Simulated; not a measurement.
# KSi3, BLYP: a self-consistent calculation at fixed positions

Program: an electronic-structure code (development build), plane waves with its own PAW datasets. The cell is a known structure type with other elements put in, at an estimated volume. It was generated, and needn't be a real material.

## Input

Lengths are in Å, energies in eV and positions fractional. Keys for the starting density, mixing and convergence are left out.

```yaml
crystal:
  lattice:
    - [4.3732, 0.0, 0.0]
    - [0.0, 4.3732, 0.0]
    - [0.0, 0.0, 4.3732]
  atoms:
    - { symbol: K, position: [0.0, 0.0, 0.0] }
    - { symbol: Si, position: [0.0, 0.5, 0.5] }
    - { symbol: Si, position: [0.5, 0.0, 0.5] }
    - { symbol: Si, position: [0.5, 0.5, 0.0] }
kpoints:
  mp_grid: { grid: [4, 4, 4], shift: [0.5, 0.5, 0.5] }
magnetization:
  spin_polarized: false
scf:
  occupations: { method: fermi_dirac }
  lower_state_search: "off"
hamiltonian:
  pseudopotentials: { kind: paw }
  xc: blyp
basis:
  ecutwfc: 420
```

## Result

- Free energy: -3458.3374 eV per cell, -864.5843 eV per atom (its zero depends on the PAW datasets)
- Energy extrapolated to zero smearing: -3458.2928 eV per cell
- Valence electrons: 21
- k-points at the start of the run: 4
- Spin: not polarised

Electrons near each atom are the smooth valence density's integral over a sphere (radii in Å: K 1.40, Si 1.40). The spheres may overlap, only waves up to 11 Å⁻¹ are summed, and the values aren't ionic charges.

| Atom | Electrons |
|---|---|
| K 1 | 8.08 |
| Si 2 | 2.91 |
| Si 3 | 2.91 |
| Si 4 | 2.91 |

Long-wave Fourier components of the smooth valence density, as its integral over the cell times exp(-iG·r), in electrons:

| h k l | d, Å | Re | Im |
|---|---|---|---|
| 0 0 1 | 4.373 | 4.47 | 0.00 |
| 0 1 0 | 4.373 | 4.47 | 0.00 |
| 1 0 0 | 4.373 | 4.47 | 0.00 |
| 0 1 1 | 3.092 | 4.03 | 0.00 |
| 0 1 -1 | 3.092 | 4.03 | 0.00 |
| 1 0 1 | 3.092 | 4.03 | 0.00 |
| 1 0 -1 | 3.092 | 4.03 | 0.00 |
| 1 1 0 | 3.092 | 4.03 | 0.00 |
| 1 -1 0 | 3.092 | 4.03 | 0.00 |
| 1 1 1 | 2.525 | 5.79 | 0.00 |
| 1 1 -1 | 2.525 | 5.79 | 0.00 |
| 1 -1 1 | 2.525 | 5.79 | 0.00 |
| 1 -1 -1 | 2.525 | 5.79 | 0.00 |
| 0 0 2 | 2.187 | 3.97 | 0.00 |

This state isn't known to be the ground state.
